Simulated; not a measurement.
# C2Rb2Pd, r2SCAN: a self-consistent calculation at fixed positions

Program: an electronic-structure code (development build), plane waves with its own PAW datasets. The cell matches entry 1526412 of the Crystallography Open Database, at 1.014 times its volume per atom.

## Input

Lengths are in Å, energies in eV and positions fractional. Keys for the starting density, mixing and convergence are left out.

```yaml
crystal:
  lattice:
    - [2.691019, 4.66098, 0.0]
    - [-2.691019, 4.66098, 0.0]
    - [0.0, 0.0, 5.312427]
  atoms:
    - { symbol: C, position: [0.0, 0.0, 0.3809] }
    - { symbol: C, position: [0.0, 0.0, 0.6191] }
    - { symbol: Rb, position: [0.3333, 0.3334, 0.2775] }
    - { symbol: Rb, position: [0.6667, 0.6666, 0.7225] }
    - { symbol: Pd, position: [0.0, 0.0, 0.0] }
kpoints:
  mp_grid: { grid: [4, 4, 4], shift: [0.0, 0.0, 0.5] }
magnetization:
  spin_polarized: false
scf:
  occupations: { method: methfessel_paxton, width: 0.1351 }
  lower_state_search: "off"
hamiltonian:
  pseudopotentials: { kind: paw }
  xc: r2scan
basis:
  ecutwfc: 500
```

## Result

- Free energy: -14045.2863 eV per cell, -2809.0573 eV per atom (its zero depends on the PAW datasets)
- Energy extrapolated to zero smearing: -14045.2863 eV per cell
- Valence electrons: 44
- k-points at the start of the run: 20
- Spin: not polarised

Electrons near each atom are the smooth valence density's integral over a sphere (radii in Å: C 1.06, Rb 1.40, Pd 1.40). The spheres may overlap, only waves up to 11 Å⁻¹ are summed, and the values aren't ionic charges.

| Atom | Electrons |
|---|---|
| C 1 | 4.26 |
| C 2 | 4.26 |
| Rb 3 | 7.48 |
| Rb 4 | 7.48 |
| Pd 5 | 17.55 |

Long-wave Fourier components of the smooth valence density, as its integral over the cell times exp(-iG·r), in electrons:

| h k l | d, Å | Re | Im |
|---|---|---|---|
| 0 0 1 | 5.312 | 8.29 | 0.00 |
| 0 1 0 | 4.661 | 15.4 | 0.00 |
| 1 0 0 | 4.661 | 15.4 | 0.00 |
| 1 1 0 | 4.661 | 15.4 | 0.00 |
| 0 1 1 | 3.504 | 1.36 | 0.00 |
| 0 1 -1 | 3.504 | 18.4 | 0.00 |
| 1 0 1 | 3.504 | 1.36 | 0.00 |
| 1 0 -1 | 3.504 | 18.4 | 0.00 |
| 1 1 1 | 3.504 | 18.4 | 0.00 |
| 1 1 -1 | 3.504 | 1.36 | 0.00 |
| 1 2 0 | 2.691 | 21.7 | 0.00 |
| 1 -1 0 | 2.691 | 21.7 | 0.00 |
| 2 1 0 | 2.691 | 21.7 | 0.00 |
| 0 0 2 | 2.656 | 4.27 | 0.00 |

This state isn't known to be the ground state.
